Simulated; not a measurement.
# CuGa2Li, RPBE: a self-consistent calculation at fixed positions

Program: an electronic-structure code (development build), plane waves with its own PAW datasets. The cell is a known structure type with other elements put in, then strained and with its atoms displaced. It was generated, and needn't be a real material.

## Input

Lengths are in Å, energies in eV and positions fractional. Keys for the starting density, mixing and convergence are left out.

```yaml
crystal:
  lattice:
    - [-0.00487, 3.028558, 3.025364]
    - [3.013201, -0.002115, 3.022609]
    - [3.008161, 3.020763, 0.002925]
  atoms:
    - { symbol: Cu, position: [0.983727, 0.992909, 0.007524] }
    - { symbol: Ga, position: [0.268322, 0.217255, 0.283184] }
    - { symbol: Ga, position: [0.741104, 0.77033, 0.75958] }
    - { symbol: Li, position: [0.511499, 0.529809, 0.474467] }
kpoints:
  mp_grid: { grid: [5, 5, 5], shift: [0.5, 0.5, 0.5] }
magnetization:
  spin_polarized: false
scf:
  occupations: { method: methfessel_paxton, width: 0.0167 }
  lower_state_search: "off"
hamiltonian:
  pseudopotentials: { kind: paw }
  xc: rpbe
basis:
  ecutwfc: 420
```

## Result

- Free energy: -14413.5062 eV per cell, -3603.3766 eV per atom (its zero depends on the PAW datasets)
- Energy extrapolated to zero smearing: -14413.5062 eV per cell
- Valence electrons: 48
- k-points at the start of the run: 63
- Spin: not polarised

Electrons near each atom are the smooth valence density's integral over a sphere (radii in Å: Cu 1.40, Ga 1.40, Li 1.40). The spheres may overlap, only waves up to 11 Å⁻¹ are summed, and the values aren't ionic charges.

| Atom | Electrons |
|---|---|
| Cu 1 | 18.74 |
| Ga 2 | 12.11 |
| Ga 3 | 12.12 |
| Li 4 | 3.14 |

Long-wave Fourier components of the smooth valence density, as its integral over the cell times exp(-iG·r), in electrons:

| h k l | d, Å | Re | Im |
|---|---|---|---|
| 1 0 0 | 3.494 | 11.7 | 1.79 |
| 0 1 0 | 3.489 | 16.7 | 1.22 |
| 1 1 1 | 3.486 | 13.3 | 1.77 |
| 0 0 1 | 3.482 | 12.0 | -0.88 |
| 1 0 1 | 3.026 | -1.30 | 3.93 |
| 1 1 0 | 3.022 | -1.91 | 1.47 |
| 0 1 1 | 3.013 | -1.58 | 1.64 |
| 2 1 1 | 2.140 | 27.5 | -0.10 |
| 1 -1 0 | 2.139 | 27.4 | -0.10 |
| 0 1 -1 | 2.136 | 27.1 | 3.01 |
| 1 2 1 | 2.134 | 27.5 | 0.05 |
| 1 0 -1 | 2.134 | 27.6 | 2.93 |
| 1 1 2 | 2.131 | 27.3 | -2.99 |
| 2 0 1 | 1.826 | 12.0 | 1.02 |

This state isn't known to be the ground state.
